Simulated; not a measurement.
# SrHfNi, a composed functional: a self-consistent calculation at fixed positions

Program: an electronic-structure code (development build), plane waves with its own PAW datasets. The cell is a known structure type with other elements put in, then strained and with its atoms displaced. It was generated, and needn't be a real material.

## Input

Lengths are in Å, energies in eV and positions fractional. Keys for the starting density, mixing and convergence are left out.

```yaml
crystal:
  lattice:
    - [-0.098474, 3.153519, 3.251481]
    - [3.239998, -0.081078, 3.234085]
    - [3.186172, 3.082297, -0.027251]
  atoms:
    - { symbol: Sr, position: [0.501583, 0.512588, 0.48522] }
    - { symbol: Hf, position: [0.966331, 0.034691, 0.976123] }
    - { symbol: Ni, position: [0.245808, 0.262025, 0.26895] }
kpoints:
  mp_grid: { grid: [5, 5, 5], shift: [0.5, 0.0, 0.0] }
magnetization:
  spin_polarized: false
scf:
  occupations: { method: cold, width: 0.2162 }
  lower_state_search: "off"
hamiltonian:
  pseudopotentials: { kind: paw }
  xc:
    exchange: { pbe: { weight: 1.0, kappa: 1.191, mu: 0.1747 } }
    correlation: { pbe: { weight: 1.0, beta: 0.0482 } }
basis:
  ecutwfc: 420
```

## Result

- Free energy: -25028.7463 eV per cell, -8342.9154 eV per atom (its zero depends on the PAW datasets)
- Energy extrapolated to zero smearing: -25028.7417 eV per cell
- Valence electrons: 54
- k-points at the start of the run: 63
- Spin: not polarised

Electrons near each atom are the smooth valence density's integral over a sphere (radii in Å: Sr 1.40, Hf 1.40, Ni 1.38). The spheres may overlap, only waves up to 11 Å⁻¹ are summed, and the values aren't ionic charges.

| Atom | Electrons |
|---|---|
| Sr 1 | 8.35 |
| Hf 2 | 23.90 |
| Ni 3 | 17.75 |

Long-wave Fourier components of the smooth valence density, as its integral over the cell times exp(-iG·r), in electrons:

| h k l | d, Å | Re | Im |
|---|---|---|---|
| 1 0 0 | 3.795 | 13.8 | -10.8 |
| 0 1 0 | 3.769 | 12.2 | -18.7 |
| 0 0 1 | 3.684 | 11.7 | -12.4 |
| 1 1 1 | 3.643 | 16.0 | 17.4 |
| 0 1 1 | 3.259 | 9.37 | 1.57 |
| 1 1 0 | 3.256 | 9.13 | 0.12 |
| 1 0 1 | 3.156 | 7.67 | 8.04 |
| 1 -1 0 | 2.323 | 27.7 | 7.31 |
| 1 0 -1 | 2.320 | 28.8 | 2.24 |
| 1 2 1 | 2.288 | 28.3 | -4.06 |
| 0 1 -1 | 2.270 | 27.5 | -5.01 |
| 2 1 1 | 2.262 | 27.4 | 3.18 |
| 1 1 2 | 2.215 | 26.7 | 1.01 |
| 1 -1 -1 | 1.993 | 7.06 | 13.4 |

This state isn't known to be the ground state.
